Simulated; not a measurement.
# Na2O6Fe4, r2SCAN +U: a self-consistent calculation at fixed positions

Program: an electronic-structure code (development build), plane waves with its own PAW datasets. The cell matches entry 1529899 of the Crystallography Open Database, at 0.992 times its volume per atom.

## Input

Lengths are in Å, energies in eV and positions fractional. Keys for the starting density, mixing and convergence are left out.

```yaml
crystal:
  lattice:
    - [3.03931083, 0.0, 0.0]
    - [-3.03931083, 5.26424196, 0.0]
    - [0.0, 0.0, 7.75837204]
  atoms:
    - { symbol: Na, position: [0.0, 0.0, 0.5] }
    - { symbol: Na, position: [0.0, 0.5, 0.5] }
    - { symbol: O, position: [0.33333, 0.333335, 0.665] }
    - { symbol: O, position: [0.33333, 0.833335, 0.665] }
    - { symbol: O, position: [0.66667, 0.166665, 0.335] }
    - { symbol: O, position: [0.66667, 0.666665, 0.335] }
    - { symbol: O, position: [0.0, 0.0, 0.0] }
    - { symbol: O, position: [0.0, 0.5, 0.0] }
    - { symbol: Fe, position: [0.33333, 0.333335, 0.1647] }
    - { symbol: Fe, position: [0.33333, 0.833335, 0.1647] }
    - { symbol: Fe, position: [0.66667, 0.166665, 0.8353] }
    - { symbol: Fe, position: [0.66667, 0.666665, 0.8353] }
kpoints:
  mp_grid: { grid: [7, 4, 3], shift: [0.5, 0.0, 0.0] }
magnetization:
  spin_polarized: true
scf:
  occupations: { method: gaussian, width: 0.0351 }
hamiltonian:
  pseudopotentials: { kind: paw }
  xc: r2scan
  hubbard:
    projectors: all-electron-ortho-atomic
    sites: [{ species: Fe, l: d, u: 3.86, j: 0.69 }]
basis:
  ecutwfc: 500
```

## Result

- Free energy: -24328.8625 eV per cell, -2027.4052 eV per atom (its zero depends on the PAW datasets)
- Energy extrapolated to zero smearing: -24328.8625 eV per cell
- Valence electrons: 118
- k-points at the start of the run: 43 (the crystal's symmetry wasn't imposed)
- Spin: collinear
- Total spin moment of the cell: about 0.0 μB

Electrons near each atom are the smooth valence density's integral over a sphere (radii in Å: Na 1.40, O 0.95, Fe 1.40). The spheres may overlap, only waves up to 11 Å⁻¹ are summed, and the values aren't ionic charges. The spin moments are the program's own, from other spheres that don't overlap.

| Atom | Electrons | Spin moment, μB |
|---|---|---|
| Na 1 | 8.96 | 0.00 |
| Na 2 | 8.96 | 0.00 |
| O 3 | 5.66 | -0.30 |
| O 4 | 5.65 | -0.38 |
| O 5 | 5.66 | 0.30 |
| O 6 | 5.65 | 0.38 |
| O 7 | 5.75 | 0.03 |
| O 8 | 5.75 | -0.03 |
| Fe 9 | 15.32 | 3.49 |
| Fe 10 | 15.13 | 3.95 |
| Fe 11 | 15.32 | -3.49 |
| Fe 12 | 15.13 | -3.95 |

Long-wave Fourier components of the smooth valence density, as its integral over the cell times exp(-iG·r), in electrons:

| h k l | d, Å | Re | Im |
|---|---|---|---|
| 0 0 1 | 7.758 | 13.1 | 0.00 |
| 0 1 0 | 5.264 | 0.00 | -0.27 |
| 0 1 1 | 4.356 | 0.00 | -0.03 |
| 0 1 -1 | 4.356 | 0.00 | -0.25 |
| 0 0 2 | 3.879 | -9.32 | 0.00 |
| 0 1 2 | 3.123 | 0.00 | 0.31 |
| 0 1 -2 | 3.123 | 0.00 | -0.04 |
| 1 -1 1 | 2.830 | 0.00 | -0.18 |
| 1 -1 -1 | 2.830 | 0.00 | 0.18 |
| 0 2 0 | 2.632 | -8.19 | 0.00 |
| 1 0 0 | 2.632 | -8.15 | 0.00 |
| 1 -2 0 | 2.632 | -8.16 | 0.00 |
| 0 0 3 | 2.586 | -29.5 | 0.00 |
| 0 2 1 | 2.493 | 7.38 | 0.00 |

This state isn't known to be the ground state.
